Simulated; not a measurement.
# La2S4Rb2, r2SCAN: a self-consistent calculation at fixed positions

Program: an electronic-structure code (development build), plane waves with its own PAW datasets. The cell is disordered. It was generated, and needn't be a real material.

## Input

Lengths are in Å, energies in eV and positions fractional. Keys for the starting density, mixing and convergence are left out.

```yaml
crystal:
  lattice:
    - [6.387871, -0.95963, -0.047049]
    - [0.248288, 6.292957, 0.610457]
    - [0.89687, -0.0221, 6.746785]
  atoms:
    - { symbol: La, position: [0.930329, 0.094341, 0.61785] }
    - { symbol: La, position: [0.144332, 0.292682, 0.037891] }
    - { symbol: S, position: [0.973426, 0.700678, 0.89275] }
    - { symbol: S, position: [0.380653, 0.921007, 0.863104] }
    - { symbol: S, position: [0.44594, 0.660968, 0.135057] }
    - { symbol: S, position: [0.707321, 0.423061, 0.079345] }
    - { symbol: Rb, position: [0.461827, 0.049234, 0.377376] }
    - { symbol: Rb, position: [0.601249, 0.546949, 0.649613] }
kpoints:
  mp_grid: { grid: [3, 3, 3], shift: [0.5, 0.5, 0.0] }
magnetization:
  spin_polarized: false
scf:
  occupations: { method: cold, width: 0.0848 }
  lower_state_search: "off"
hamiltonian:
  pseudopotentials: { kind: paw }
  xc: r2scan
basis:
  ecutwfc: 500
```

## Result

- Free energy: -22711.1648 eV per cell, -2838.8956 eV per atom (its zero depends on the PAW datasets)
- Energy extrapolated to zero smearing: -22711.1668 eV per cell
- Valence electrons: 64
- k-points at the start of the run: 14
- Spin: not polarised

Electrons near each atom are the smooth valence density's integral over a sphere (radii in Å: La 1.40, S 1.32, Rb 1.40). The spheres may overlap, only waves up to 11 Å⁻¹ are summed, and the values aren't ionic charges.

| Atom | Electrons |
|---|---|
| La 1 | 8.16 |
| La 2 | 8.13 |
| S 3 | 5.18 |
| S 4 | 5.15 |
| S 5 | 5.21 |
| S 6 | 5.24 |
| Rb 7 | 7.51 |
| Rb 8 | 7.49 |

Long-wave Fourier components of the smooth valence density, as its integral over the cell times exp(-iG·r), in electrons:

| h k l | d, Å | Re | Im |
|---|---|---|---|
| 0 0 1 | 6.711 | 7.88 | 5.36 |
| 1 0 0 | 6.361 | -4.93 | 0.02 |
| 0 1 0 | 6.249 | 0.52 | -3.55 |
| 1 0 1 | 4.966 | -0.06 | 0.17 |
| 0 1 1 | 4.854 | -14.6 | 2.94 |
| 1 -1 0 | 4.761 | 3.40 | 0.76 |
| 0 1 -1 | 4.336 | -5.54 | 0.94 |
| 1 0 -1 | 4.332 | 8.33 | -13.2 |
| 1 1 0 | 4.206 | 0.70 | -13.1 |
| 1 -1 1 | 3.912 | -0.23 | 4.88 |
| 1 1 1 | 3.864 | -3.70 | 3.04 |
| 1 -1 -1 | 3.854 | -2.98 | -5.58 |
| 0 0 2 | 3.356 | 4.25 | -5.92 |
| 1 1 -1 | 3.325 | -5.59 | -7.04 |

This state isn't known to be the ground state.
